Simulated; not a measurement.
# Cr2Fe4O8, a composed functional: a self-consistent calculation at fixed positions

Program: an electronic-structure code (development build), plane waves with its own PAW datasets. The cell is a known structure type with other elements put in, at an estimated volume. It was generated, and needn't be a real material.

## Input

Lengths are in Å, energies in eV and positions fractional. Keys for the starting density, mixing and convergence are left out.

```yaml
crystal:
  lattice:
    - [0.0, 3.86352892, 3.86352892]
    - [3.86352892, 0.0, 3.86352892]
    - [3.86352892, 3.86352892, 0.0]
  atoms:
    - { symbol: Cr, position: [0.125, 0.125, 0.125] }
    - { symbol: Cr, position: [0.875, 0.875, 0.875] }
    - { symbol: Fe, position: [0.5, 0.5, 0.5] }
    - { symbol: Fe, position: [0.0, 0.5, 0.5] }
    - { symbol: Fe, position: [0.5, 0.5, 0.0] }
    - { symbol: Fe, position: [0.5, 0.0, 0.5] }
    - { symbol: O, position: [0.2645, 0.2645, 0.2645] }
    - { symbol: O, position: [0.2935, 0.7355, 0.7355] }
    - { symbol: O, position: [0.2645, 0.2645, 0.7065] }
    - { symbol: O, position: [0.7355, 0.2935, 0.7355] }
    - { symbol: O, position: [0.7065, 0.2645, 0.2645] }
    - { symbol: O, position: [0.7355, 0.7355, 0.7355] }
    - { symbol: O, position: [0.2645, 0.7065, 0.2645] }
    - { symbol: O, position: [0.7355, 0.7355, 0.2935] }
kpoints:
  mp_grid: { grid: [4, 4, 4], shift: [0.0, 0.0, 0.0] }
magnetization:
  spin_polarized: false
scf:
  occupations: { method: gaussian, width: 0.0337 }
  lower_state_search: "off"
hamiltonian:
  pseudopotentials: { kind: paw }
  xc: { exchange: { b88: 0.46, pbe: 0.54 }, correlation: vwn5 }
basis:
  ecutwfc: 420
```

## Result

- Free energy: -29458.9978 eV per cell, -2104.2141 eV per atom (its zero depends on the PAW datasets)
- Energy extrapolated to zero smearing: -29458.9908 eV per cell
- Valence electrons: 140
- k-points at the start of the run: 8
- Spin: not polarised

Electrons near each atom are the smooth valence density's integral over a sphere (radii in Å: Cr 1.40, Fe 1.40, O 0.95). The spheres may overlap, only waves up to 11 Å⁻¹ are summed, and the values aren't ionic charges.

| Atom | Electrons |
|---|---|
| Cr 1 | 14.47 |
| Cr 2 | 14.47 |
| Fe 3 | 18.23 |
| Fe 4 | 18.23 |
| Fe 5 | 18.23 |
| Fe 6 | 18.23 |
| O 7 | 5.96 |
| O 8 | 5.96 |
| O 9 | 5.96 |
| O 10 | 5.96 |
| O 11 | 5.96 |
| O 12 | 5.96 |
| O 13 | 5.96 |
| O 14 | 5.96 |

Long-wave Fourier components of the smooth valence density, as its integral over the cell times exp(-iG·r), in electrons:

| h k l | d, Å | Re | Im |
|---|---|---|---|
| 0 0 1 | 4.461 | -16.7 | 0.00 |
| 0 1 0 | 4.461 | -16.7 | 0.00 |
| 1 0 0 | 4.461 | -16.7 | 0.00 |
| 1 1 1 | 4.461 | 16.7 | 0.00 |
| 0 1 -1 | 2.732 | 18.7 | 0.00 |
| 1 0 -1 | 2.732 | 18.7 | 0.00 |
| 1 1 2 | 2.732 | -18.7 | 0.00 |
| 1 2 1 | 2.732 | -18.7 | 0.00 |
| 1 -1 0 | 2.732 | 18.7 | 0.00 |
| 2 1 1 | 2.732 | -18.7 | 0.00 |
| 0 1 2 | 2.330 | -29.2 | 0.00 |
| 0 2 1 | 2.330 | -29.2 | 0.00 |
| 1 0 2 | 2.330 | -29.2 | 0.00 |
| 1 1 -1 | 2.330 | 29.2 | 0.00 |

This state isn't known to be the ground state.
